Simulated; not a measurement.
# V6Mn2, a composed functional: a self-consistent calculation at fixed positions

Program: an electronic-structure code (development build), plane waves with its own PAW datasets. The cell is a known structure type with other elements put in, at an estimated volume. It was generated, and needn't be a real material.

## Input

Lengths are in Å, energies in eV and positions fractional. Keys for the starting density, mixing and convergence are left out.

```yaml
crystal:
  lattice:
    - [4.40697029, 0.0, 0.0]
    - [-2.20348514, 3.81654894, 0.0]
    - [0.0, 0.0, 7.97207245]
  atoms:
    - { symbol: V, position: [0.3333, 0.6667, 0.583] }
    - { symbol: V, position: [0.6666, 0.3333, 0.083] }
    - { symbol: V, position: [0.3333, 0.6667, 0.917] }
    - { symbol: V, position: [0.6667, 0.3334, 0.417] }
    - { symbol: V, position: [0.0, 0.0, 0.25] }
    - { symbol: V, position: [0.0, 0.0, 0.75] }
    - { symbol: Mn, position: [0.3333, 0.6667, 0.25] }
    - { symbol: Mn, position: [0.6666, 0.3333, 0.75] }
kpoints:
  mp_grid: { grid: [5, 5, 3], shift: [0.0, 0.0, 0.0] }
magnetization:
  spin_polarized: false
scf:
  occupations: { method: fermi_dirac }
  lower_state_search: "off"
hamiltonian:
  pseudopotentials: { kind: paw }
  xc: { exchange: { rpbe: 0.59, b88: 0.41 }, correlation: pbe }
basis:
  ecutwfc: 420
```

## Result

- Free energy: -25309.5683 eV per cell, -3163.6960 eV per atom (its zero depends on the PAW datasets)
- Energy extrapolated to zero smearing: -25309.2956 eV per cell
- Valence electrons: 108
- k-points at the start of the run: 38
- Spin: not polarised

Electrons near each atom are the smooth valence density's integral over a sphere (radii in Å: V 1.40, Mn 1.40). The spheres may overlap, only waves up to 11 Å⁻¹ are summed, and the values aren't ionic charges.

| Atom | Electrons |
|---|---|
| V 1 | 11.98 |
| V 2 | 11.98 |
| V 3 | 11.98 |
| V 4 | 11.98 |
| V 5 | 12.03 |
| V 6 | 12.03 |
| Mn 7 | 14.63 |
| Mn 8 | 14.63 |

Long-wave Fourier components of the smooth valence density, as its integral over the cell times exp(-iG·r), in electrons:

| h k l | d, Å | Re | Im |
|---|---|---|---|
| 0 0 2 | 3.986 | -24.1 | 0.00 |
| 0 1 0 | 3.817 | -11.9 | 0.00 |
| 1 0 0 | 3.817 | -11.9 | -0.01 |
| 1 -1 0 | 3.817 | -11.9 | -0.01 |
| 0 1 1 | 3.442 | 3.78 | 0.00 |
| 0 1 -1 | 3.442 | -3.78 | -0.01 |
| 1 0 1 | 3.442 | -3.78 | -0.01 |
| 1 0 -1 | 3.442 | 3.77 | 0.00 |
| 1 -1 1 | 3.442 | 3.78 | 0.00 |
| 1 -1 -1 | 3.442 | -3.78 | 0.00 |
| 0 1 2 | 2.757 | -13.5 | 0.00 |
| 0 1 -2 | 2.757 | -13.5 | 0.00 |
| 1 0 2 | 2.757 | -13.5 | 0.01 |
| 1 0 -2 | 2.757 | -13.5 | 0.00 |

This state isn't known to be the ground state.
